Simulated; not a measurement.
# AgLi2Pb, r2SCAN0: a self-consistent calculation at fixed positions

Program: an electronic-structure code (development build), plane waves with its own PAW datasets. The cell matches entry 1509444 of the Crystallography Open Database, at 1.013 times its volume per atom.

## Input

Lengths are in Å, energies in eV and positions fractional. Keys for the starting density, mixing and convergence are left out.

```yaml
crystal:
  lattice:
    - [0.0, 3.353641, 3.353641]
    - [3.353641, 0.0, 3.353641]
    - [3.353641, 3.353641, 0.0]
  atoms:
    - { symbol: Ag, position: [0.75, 0.75, 0.75] }
    - { symbol: Li, position: [0.25, 0.25, 0.25] }
    - { symbol: Pb, position: [0.0, 0.0, 0.0] }
    - { symbol: Li, position: [0.5, 0.5, 0.5] }
kpoints:
  mp_grid: { grid: [3, 3, 3], shift: [0, 0, 0] }
magnetization:
  spin_polarized: false
scf:
  occupations: { method: gaussian, width: 0.0649 }
hamiltonian:
  pseudopotentials: { kind: paw }
  xc: r2scan0
basis:
  ecutwfc: 500
```

## Result

The hybrid ran on the mesh above. Its free energy and density were then corrected to a 5×5×5 mesh, by adding the change that an r2SCAN run showed between the two meshes.

- Free energy: -19933.1768 eV per cell, -4983.2942 eV per atom (its zero depends on the PAW datasets)
- Valence electrons: 39
- k-points at the start of the run: 4
- Spin: not polarised

Electrons near each atom are the smooth valence density's integral over a sphere (radii in Å: Ag 1.40, Li 1.40, Pb 1.40). The spheres may overlap, only waves up to 11 Å⁻¹ are summed, and the values aren't ionic charges.

| Atom | Electrons |
|---|---|
| Ag 1 | 18.11 |
| Li 2 | 2.63 |
| Pb 3 | 12.13 |
| Li 4 | 2.56 |

Long-wave Fourier components of the smooth valence density, as the integral over the cell of the density times exp(-iG·r), in electrons:

| h k l | d, Å | Re | Im |
|---|---|---|---|
| 0 0 1 | 3.873 | 7.31 | 12.6 |
| 0 1 0 | 3.873 | 7.31 | 12.6 |
| 1 0 0 | 3.873 | 7.31 | 12.6 |
| 1 1 1 | 3.873 | 7.31 | -12.6 |
| 0 1 1 | 3.354 | -5.27 | 0.00 |
| 1 0 1 | 3.354 | -5.27 | 0.00 |
| 1 1 0 | 3.354 | -5.27 | 0.00 |
| 1 2 1 | 2.371 | 19.0 | 0.00 |
| 2 1 1 | 2.371 | 19.0 | 0.00 |
| 0 1 -1 | 2.371 | 19.0 | 0.00 |
| 1 0 -1 | 2.371 | 19.0 | 0.00 |
| 1 1 2 | 2.371 | 19.0 | 0.00 |
| 1 -1 0 | 2.371 | 19.0 | 0.00 |
| 0 1 2 | 2.022 | 2.82 | -6.98 |

This state isn't known to be the ground state.
